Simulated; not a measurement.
# Cm2Cl6, PBE: a self-consistent calculation at fixed positions

Program: an electronic-structure code (development build), plane waves with its own PAW datasets. The cell is disordered. It was generated, and needn't be a real material.

## Input

Lengths are in Å, energies in eV and positions fractional. Keys for the starting density, mixing and convergence are left out.

```yaml
crystal:
  lattice:
    - [6.005273, -0.592096, -0.098055]
    - [-0.757262, 6.388602, 0.426622]
    - [0.322215, -0.675565, 5.854013]
  atoms:
    - { symbol: Cm, position: [0.069945, 0.812338, 0.863107] }
    - { symbol: Cm, position: [0.642437, 0.157497, 0.531685] }
    - { symbol: Cl, position: [0.723666, 0.370212, 0.038807] }
    - { symbol: Cl, position: [0.264417, 0.345182, 0.091589] }
    - { symbol: Cl, position: [0.623713, 0.656893, 0.556998] }
    - { symbol: Cl, position: [0.117706, 0.0217, 0.374573] }
    - { symbol: Cl, position: [0.215429, 0.384429, 0.643946] }
    - { symbol: Cl, position: [0.019826, 0.590158, 0.348277] }
kpoints:
  mp_grid: { grid: [3, 3, 3], shift: [0.5, 0.5, 0.0] }
magnetization:
  spin_polarized: false
scf:
  occupations: { method: fermi_dirac }
  lower_state_search: "off"
hamiltonian:
  pseudopotentials: { kind: paw }
  xc: pbe
basis:
  ecutwfc: 420
```

## Result

- Free energy: -38861.5593 eV per cell, -4857.6949 eV per atom (its zero depends on the PAW datasets)
- Energy extrapolated to zero smearing: -38860.6380 eV per cell
- Valence electrons: 78
- k-points at the start of the run: 14
- Spin: not polarised

Electrons near each atom are the smooth valence density's integral over a sphere (radii in Å: Cm 1.40, Cl 1.28). The spheres may overlap, only waves up to 11 Å⁻¹ are summed, and the values aren't ionic charges.

| Atom | Electrons |
|---|---|
| Cm 1 | 15.31 |
| Cm 2 | 15.30 |
| Cl 3 | 6.15 |
| Cl 4 | 6.10 |
| Cl 5 | 6.15 |
| Cl 6 | 6.18 |
| Cl 7 | 6.15 |
| Cl 8 | 6.15 |

Long-wave Fourier components of the smooth valence density, as its integral over the cell times exp(-iG·r), in electrons:

| h k l | d, Å | Re | Im |
|---|---|---|---|
| 0 1 0 | 6.290 | -0.77 | -4.68 |
| 1 0 0 | 5.889 | 9.91 | -1.22 |
| 0 0 1 | 5.889 | -10.9 | 7.08 |
| 1 -1 0 | 4.845 | -5.02 | -16.0 |
| 0 1 -1 | 4.398 | 1.39 | 4.44 |
| 1 0 1 | 4.247 | 11.5 | -9.60 |
| 0 1 1 | 4.206 | -12.5 | 11.1 |
| 1 0 -1 | 4.086 | 10.7 | -10.3 |
| 1 1 0 | 3.904 | 7.60 | 17.3 |
| 1 -1 1 | 3.869 | 8.47 | -9.01 |
| 1 -1 -1 | 3.625 | 3.27 | -8.16 |
| 1 1 -1 | 3.257 | 12.2 | -7.59 |
| 1 1 1 | 3.251 | -1.82 | 2.77 |
| 0 2 0 | 3.145 | -8.86 | 0.82 |

This state isn't known to be the ground state.
